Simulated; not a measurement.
# Ni4C4O12, PBE +U: a self-consistent calculation at fixed positions

Program: an electronic-structure code (development build), plane waves with its own PAW datasets. The cell matches entry 9007712 of the Crystallography Open Database, at 1.032 times its volume per atom.

## Input

Lengths are in Å, energies in eV and positions fractional. Keys for the starting density, mixing and convergence are left out.

```yaml
crystal:
  lattice:
    - [2.32992486, -1.3451897, 9.92590329]
    - [-2.32992486, 1.3451796, 4.96295165]
    - [2.32992486, 4.03554889, 0.0]
  atoms:
    - { symbol: Ni, position: [0.0, 0.0, 0.0], spin: 2.0 }
    - { symbol: Ni, position: [0.5, 0.0, 0.5], spin: 2.0 }
    - { symbol: Ni, position: [0.0, 0.5, 0.5], spin: -2.0 }
    - { symbol: Ni, position: [0.5, 0.5, 0.0], spin: -2.0 }
    - { symbol: C, position: [0.25, 0.25, 0.0], spin: 0.0 }
    - { symbol: C, position: [0.75, 0.25, 0.5], spin: 0.0 }
    - { symbol: C, position: [0.25, 0.75, 0.5], spin: 0.0 }
    - { symbol: C, position: [0.75, 0.75, 0.0], spin: 0.0 }
    - { symbol: O, position: [0.25, 0.25, 0.7201], spin: 0.0 }
    - { symbol: O, position: [0.75, 0.25, 0.2201], spin: 0.0 }
    - { symbol: O, position: [0.38995, 0.9701, 0.13995], spin: 0.0 }
    - { symbol: O, position: [0.88995, 0.9701, 0.63995], spin: 0.0 }
    - { symbol: O, position: [0.11005, 0.5299, 0.13995], spin: 0.0 }
    - { symbol: O, position: [0.61005, 0.5299, 0.63995], spin: 0.0 }
    - { symbol: O, position: [0.25, 0.75, 0.7799], spin: 0.0 }
    - { symbol: O, position: [0.75, 0.75, 0.2799], spin: 0.0 }
    - { symbol: O, position: [0.11005, 0.0299, 0.36005], spin: 0.0 }
    - { symbol: O, position: [0.61005, 0.0299, 0.86005], spin: 0.0 }
    - { symbol: O, position: [0.38995, 0.4701, 0.36005], spin: 0.0 }
    - { symbol: O, position: [0.88995, 0.4701, 0.86005], spin: 0.0 }
kpoints:
  mp_grid: { grid: [3, 5, 4], shift: [0.0, 0.0, 0.0] }
magnetization:
  spin_polarized: true
scf:
  occupations: { method: fermi_dirac }
hamiltonian:
  pseudopotentials: { kind: paw }
  xc: pbe
  hubbard: { projectors: atomic, sites: [{ species: Ni, l: d, u_eff: 3.39 }] }
basis:
  ecutwfc: 420
```

## Result

- Free energy: -31161.6109 eV per cell, -1558.0805 eV per atom (its zero depends on the PAW datasets)
- Energy extrapolated to zero smearing: -31161.6109 eV per cell
- Valence electrons: 160
- k-points at the start of the run: 31
- Spin: collinear
- Total spin moment of the cell: about 0.0 μB

Electrons near each atom are the smooth valence density's integral over a sphere (radii in Å: Ni 1.38, C 1.06, O 0.95). The spheres may overlap, only waves up to 11 Å⁻¹ are summed, and the values aren't ionic charges. The spin moments are the program's own, from other spheres that don't overlap.

| Atom | Electrons | Spin moment, μB |
|---|---|---|
| Ni 1 | 17.39 | 1.66 |
| Ni 2 | 17.39 | 1.66 |
| Ni 3 | 17.39 | -1.66 |
| Ni 4 | 17.39 | -1.66 |
| C 5 | 5.72 | 0.00 |
| C 6 | 5.72 | 0.00 |
| C 7 | 5.72 | 0.00 |
| C 8 | 5.72 | 0.00 |
| O 9 | 5.94 | 0.00 |
| O 10 | 5.94 | 0.00 |
| O 11 | 5.94 | 0.00 |
| O 12 | 5.94 | 0.00 |
| O 13 | 5.94 | 0.00 |
| O 14 | 5.94 | 0.00 |
| O 15 | 5.94 | 0.00 |
| O 16 | 5.94 | 0.00 |
| O 17 | 5.94 | 0.00 |
| O 18 | 5.94 | 0.00 |
| O 19 | 5.94 | 0.00 |
| O 20 | 5.94 | 0.00 |

Long-wave Fourier components of the smooth valence density, as its integral over the cell times exp(-iG·r), in electrons:

| h k l | d, Å | Re | Im |
|---|---|---|---|
| 1 1 -1 | 3.548 | 35.9 | 0.00 |
| 2 0 0 | 3.548 | 35.9 | 0.00 |
| 1 1 1 | 3.548 | 35.9 | 0.00 |
| 3 1 -1 | 2.736 | 68.8 | 0.00 |
| 2 2 0 | 2.736 | 68.8 | 0.00 |
| 3 1 1 | 2.736 | 68.8 | 0.00 |
| 4 2 0 | 2.482 | -3.96 | 0.00 |
| 1 -1 -1 | 2.330 | 33.5 | 0.00 |
| 0 0 2 | 2.330 | 33.5 | 0.00 |
| 1 -1 1 | 2.330 | 33.5 | 0.00 |
| 3 0 -1 | 2.109 | 30.2 | 0.00 |
| 2 1 -2 | 2.109 | -30.2 | 0.00 |
| 1 2 -1 | 2.109 | 30.2 | 0.00 |
| 3 0 1 | 2.109 | -30.2 | 0.00 |

This state isn't known to be the ground state.
